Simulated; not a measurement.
# Co12Ti4, r2SCAN: a self-consistent calculation at fixed positions

Program: an electronic-structure code (development build), plane waves with its own PAW datasets. The cell is a slab in vacuum. It was generated, and needn't be a real material.

## Input

Lengths are in Å, energies in eV and positions fractional. Keys for the starting density, mixing and convergence are left out.

```yaml
crystal:
  lattice:
    - [3.60687, 0.0, 0.0]
    - [-0.007188, 3.645014, 0.0]
    - [0.0, 0.0, 25.362522]
  atoms:
    - { symbol: Co, position: [0.524143, 0.930563, 0.109271] }
    - { symbol: Co, position: [0.55315, 0.925642, 0.259156] }
    - { symbol: Co, position: [0.554894, 0.902511, 0.407495] }
    - { symbol: Co, position: [0.573896, 0.892681, 0.549818] }
    - { symbol: Co, position: [0.549029, 0.466488, 0.038553] }
    - { symbol: Co, position: [0.532152, 0.398167, 0.184109] }
    - { symbol: Co, position: [0.545666, 0.422112, 0.326639] }
    - { symbol: Co, position: [0.592797, 0.363957, 0.467364] }
    - { symbol: Co, position: [0.037183, 0.444131, 0.10825] }
    - { symbol: Co, position: [0.04483, 0.434866, 0.25266] }
    - { symbol: Co, position: [0.08236, 0.335223, 0.400024] }
    - { symbol: Co, position: [0.111279, 0.361079, 0.548772] }
    - { symbol: Ti, position: [0.999542, 0.015587, 0.039625] }
    - { symbol: Ti, position: [0.965353, 0.944017, 0.18018] }
    - { symbol: Ti, position: [0.085237, 0.894266, 0.326945] }
    - { symbol: Ti, position: [0.025379, 0.947554, 0.475897] }
kpoints:
  mp_grid: { grid: [5, 5, 1], shift: [0.0, 0.5, 0.0] }
magnetization:
  spin_polarized: false
scf:
  occupations: { method: fermi_dirac }
  lower_state_search: "off"
hamiltonian:
  pseudopotentials: { kind: paw }
  xc: r2scan
basis:
  ecutwfc: 500
```

## Result

- Free energy: -71589.4301 eV per cell, -4474.3394 eV per atom (its zero depends on the PAW datasets)
- Energy extrapolated to zero smearing: -71589.0302 eV per cell
- Valence electrons: 252
- k-points at the start of the run: 13
- Spin: not polarised

Electrons near each atom are the smooth valence density's integral over a sphere (radii in Å: Co 1.39, Ti 1.40). The spheres may overlap, only waves up to 11 Å⁻¹ are summed, and the values aren't ionic charges.

| Atom | Electrons |
|---|---|
| Co 1 | 17.01 |
| Co 2 | 16.97 |
| Co 3 | 16.99 |
| Co 4 | 16.43 |
| Co 5 | 16.75 |
| Co 6 | 16.97 |
| Co 7 | 16.92 |
| Co 8 | 17.06 |
| Co 9 | 16.99 |
| Co 10 | 16.92 |
| Co 11 | 17.00 |
| Co 12 | 16.48 |
| Ti 13 | 11.04 |
| Ti 14 | 11.29 |
| Ti 15 | 11.22 |
| Ti 16 | 11.37 |

Long-wave Fourier components of the smooth valence density, as its integral over the cell times exp(-iG·r), in electrons:

| h k l | d, Å | Re | Im |
|---|---|---|---|
| 0 0 1 | 25.363 | -36.9 | -128 |
| 0 0 2 | 12.681 | 28.9 | -19.5 |
| 0 0 3 | 8.454 | -25.1 | -23.3 |
| 0 0 4 | 6.341 | 10.4 | -29.0 |
| 0 0 5 | 5.072 | -7.68 | -6.32 |
| 0 0 6 | 4.227 | -23.2 | -21.2 |
| 0 1 0 | 3.645 | -9.70 | -22.2 |
| 0 0 7 | 3.623 | 18.5 | 14.7 |
| 0 1 1 | 3.608 | -18.4 | 16.8 |
| 0 1 -1 | 3.608 | 0.30 | -1.09 |
| 1 0 0 | 3.607 | -22.1 | 9.48 |
| 1 0 1 | 3.571 | 7.90 | 15.1 |
| 1 0 -1 | 3.571 | -3.11 | -8.73 |
| 0 1 2 | 3.503 | 6.41 | -5.94 |

This state isn't known to be the ground state.
